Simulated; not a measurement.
# ZrRe2Cl6, PBE: a self-consistent calculation at fixed positions

Program: an electronic-structure code (development build), plane waves with its own PAW datasets. The cell is a known structure type with other elements put in, then strained and with its atoms displaced. It was generated, and needn't be a real material.

## Input

Lengths are in Å, energies in eV and positions fractional. Keys for the starting density, mixing and convergence are left out.

```yaml
crystal:
  lattice:
    - [-0.025902, 4.610464, 4.859415]
    - [4.914231, -0.08353, 4.917042]
    - [4.984138, 4.737998, -0.153437]
  atoms:
    - { symbol: Zr, position: [0.982146, 0.009173, 0.993924] }
    - { symbol: Re, position: [0.234709, 0.248908, 0.240961] }
    - { symbol: Re, position: [0.752032, 0.736954, 0.757501] }
    - { symbol: Cl, position: [0.765854, 0.24804, 0.239416] }
    - { symbol: Cl, position: [0.215086, 0.772539, 0.238013] }
    - { symbol: Cl, position: [0.247049, 0.762384, 0.7735] }
    - { symbol: Cl, position: [0.751813, 0.235269, 0.763635] }
    - { symbol: Cl, position: [0.236863, 0.233774, 0.749517] }
    - { symbol: Cl, position: [0.751135, 0.763266, 0.254815] }
kpoints:
  mp_grid: { grid: [3, 3, 3], shift: [0.0, 0.5, 0.5] }
magnetization:
  spin_polarized: false
scf:
  occupations: { method: fermi_dirac }
  lower_state_search: "off"
hamiltonian:
  pseudopotentials: { kind: paw }
  xc: pbe
basis:
  ecutwfc: 420
```

## Result

- Free energy: -32387.8429 eV per cell, -3598.6492 eV per atom (its zero depends on the PAW datasets)
- Energy extrapolated to zero smearing: -32387.3769 eV per cell
- Valence electrons: 84
- k-points at the start of the run: 14
- Spin: not polarised

Electrons near each atom are the smooth valence density's integral over a sphere (radii in Å: Zr 1.40, Re 1.40, Cl 1.28). The spheres may overlap, only waves up to 11 Å⁻¹ are summed, and the values aren't ionic charges.

| Atom | Electrons |
|---|---|
| Zr 1 | 10.64 |
| Re 2 | 12.86 |
| Re 3 | 12.86 |
| Cl 4 | 6.20 |
| Cl 5 | 6.31 |
| Cl 6 | 6.24 |
| Cl 7 | 6.35 |
| Cl 8 | 6.21 |
| Cl 9 | 6.21 |

Long-wave Fourier components of the smooth valence density, as its integral over the cell times exp(-iG·r), in electrons:

| h k l | d, Å | Re | Im |
|---|---|---|---|
| 0 0 1 | 5.766 | 12.7 | 0.29 |
| 0 1 0 | 5.660 | 11.4 | -0.59 |
| 1 0 0 | 5.564 | 13.1 | 1.19 |
| 1 1 1 | 5.529 | 11.3 | 0.68 |
| 0 1 1 | 4.961 | -3.39 | -0.89 |
| 1 1 0 | 4.961 | -3.45 | -1.97 |
| 1 0 1 | 4.713 | -3.34 | -1.39 |
| 1 0 -1 | 3.542 | 17.4 | 1.70 |
| 0 1 -1 | 3.493 | 17.2 | 0.11 |
| 1 2 1 | 3.475 | 17.4 | 4.05 |
| 1 1 2 | 3.431 | 16.9 | 3.50 |
| 1 -1 0 | 3.402 | 17.0 | 0.37 |
| 2 1 1 | 3.345 | 16.6 | 0.56 |
| 1 1 -1 | 3.033 | 5.94 | 0.03 |

This state isn't known to be the ground state.
